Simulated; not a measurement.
# Sb2CuHf, PBE0: a self-consistent calculation at fixed positions

Program: an electronic-structure code (development build), plane waves with its own PAW datasets. The cell is a known structure type with other elements put in, at an estimated volume. It was generated, and needn't be a real material.

## Input

Lengths are in Å, energies in eV and positions fractional. Keys for the starting density, mixing and convergence are left out.

```yaml
crystal:
  lattice:
    - [0.0, 3.5668, 3.5668]
    - [3.5668, 0.0, 3.5668]
    - [3.5668, 3.5668, 0.0]
  atoms:
    - { symbol: Sb, position: [0.0, 0.0, 0.0] }
    - { symbol: Sb, position: [0.75, 0.75, 0.75] }
    - { symbol: Cu, position: [0.5, 0.5, 0.5] }
    - { symbol: Hf, position: [0.25, 0.25, 0.25] }
kpoints:
  mp_grid: { grid: [3, 3, 3], shift: [0, 0, 0] }
magnetization:
  spin_polarized: false
scf:
  occupations: { method: fermi_dirac }
hamiltonian:
  pseudopotentials: { kind: paw }
  xc: pbe0
basis:
  ecutwfc: 420
```

## Result

The hybrid ran on the mesh above. Its free energy and density were then corrected to a 5×5×5 mesh, by adding the change that a PBE run showed between the two meshes.

- Free energy: -35318.0761 eV per cell, -8829.5190 eV per atom (its zero depends on the PAW datasets)
- Valence electrons: 75
- k-points at the start of the run: 4
- Spin: not polarised

Electrons near each atom are the smooth valence density's integral over a sphere (radii in Å: Sb 1.40, Cu 1.40, Hf 1.40). The spheres may overlap, only waves up to 11 Å⁻¹ are summed, and the values aren't ionic charges.

| Atom | Electrons |
|---|---|
| Sb 1 | 13.14 |
| Sb 2 | 13.03 |
| Cu 3 | 18.34 |
| Hf 4 | 23.69 |

Long-wave Fourier components of the smooth valence density, as the integral over the cell of the density times exp(-iG·r), in electrons:

| h k l | d, Å | Re | Im |
|---|---|---|---|
| 0 0 1 | 4.119 | -5.34 | -9.44 |
| 0 1 0 | 4.119 | -5.34 | -9.44 |
| 1 0 0 | 4.119 | -5.34 | -9.44 |
| 1 1 1 | 4.119 | -5.34 | 9.44 |
| 0 1 1 | 3.567 | -3.35 | 0.00 |
| 1 0 1 | 3.567 | -3.35 | 0.00 |
| 1 1 0 | 3.567 | -3.35 | 0.00 |
| 0 1 -1 | 2.522 | 43.6 | 0.00 |
| 1 0 -1 | 2.522 | 43.6 | 0.00 |
| 1 1 2 | 2.522 | 43.6 | 0.00 |
| 1 2 1 | 2.522 | 43.6 | 0.00 |
| 1 -1 0 | 2.522 | 43.6 | 0.00 |
| 2 1 1 | 2.522 | 43.6 | 0.00 |
| 0 1 2 | 2.151 | -5.76 | 6.75 |

This state isn't known to be the ground state.
